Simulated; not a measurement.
# Cs2CAgCl6, PBE: a self-consistent calculation at fixed positions

Program: an electronic-structure code (development build), plane waves with its own PAW datasets. The cell is a known structure type with other elements put in, at an estimated volume. It was generated, and needn't be a real material.

## Input

Lengths are in Å, energies in eV and positions fractional. Keys for the starting density, mixing and convergence are left out.

```yaml
crystal:
  lattice:
    - [0.0, 5.224549, 5.224549]
    - [5.224549, 0.0, 5.224549]
    - [5.224549, 5.224549, 0.0]
  atoms:
    - { symbol: Cs, position: [0.25, 0.25, 0.25] }
    - { symbol: Cs, position: [0.75, 0.75, 0.75] }
    - { symbol: C, position: [0.0, 0.0, 0.0] }
    - { symbol: Ag, position: [0.5, 0.5, 0.5] }
    - { symbol: Cl, position: [0.75373, 0.24627, 0.24627] }
    - { symbol: Cl, position: [0.24627, 0.75373, 0.24627] }
    - { symbol: Cl, position: [0.24627, 0.75373, 0.75373] }
    - { symbol: Cl, position: [0.75373, 0.24627, 0.75373] }
    - { symbol: Cl, position: [0.24627, 0.24627, 0.75373] }
    - { symbol: Cl, position: [0.75373, 0.75373, 0.24627] }
kpoints:
  mp_grid: { grid: [3, 3, 3], shift: [0.0, 0.0, 0.0] }
magnetization:
  spin_polarized: false
scf:
  occupations: { method: fermi_dirac }
  lower_state_search: "off"
hamiltonian:
  pseudopotentials: { kind: paw }
  xc: pbe
basis:
  ecutwfc: 420
```

## Result

- Free energy: -25664.6583 eV per cell, -2566.4658 eV per atom (its zero depends on the PAW datasets)
- Energy extrapolated to zero smearing: -25664.5864 eV per cell
- Valence electrons: 83
- k-points at the start of the run: 4
- Spin: not polarised

Electrons near each atom are the smooth valence density's integral over a sphere (radii in Å: Cs 1.40, C 1.06, Ag 1.40, Cl 1.28). The spheres may overlap, only waves up to 11 Å⁻¹ are summed, and the values aren't ionic charges.

| Atom | Electrons |
|---|---|
| Cs 1 | 6.68 |
| Cs 2 | 6.68 |
| C 3 | 2.80 |
| Ag 4 | 17.81 |
| Cl 5 | 6.10 |
| Cl 6 | 6.10 |
| Cl 7 | 6.10 |
| Cl 8 | 6.10 |
| Cl 9 | 6.10 |
| Cl 10 | 6.10 |

Long-wave Fourier components of the smooth valence density, as its integral over the cell times exp(-iG·r), in electrons:

| h k l | d, Å | Re | Im |
|---|---|---|---|
| 0 0 1 | 6.033 | -12.7 | 0.00 |
| 0 1 0 | 6.033 | -12.7 | 0.00 |
| 1 0 0 | 6.033 | -12.7 | 0.00 |
| 1 1 1 | 6.033 | -12.7 | 0.00 |
| 0 1 1 | 5.224 | 18.5 | 0.00 |
| 1 0 1 | 5.224 | 18.5 | 0.00 |
| 1 1 0 | 5.224 | 18.5 | 0.00 |
| 0 1 -1 | 3.694 | 16.1 | 0.00 |
| 1 0 -1 | 3.694 | 16.1 | 0.00 |
| 1 1 2 | 3.694 | 16.1 | 0.00 |
| 1 2 1 | 3.694 | 16.1 | 0.00 |
| 1 -1 0 | 3.694 | 16.1 | 0.00 |
| 2 1 1 | 3.694 | 16.1 | 0.00 |
| 0 1 2 | 3.151 | -11.0 | 0.00 |

This state isn't known to be the ground state.
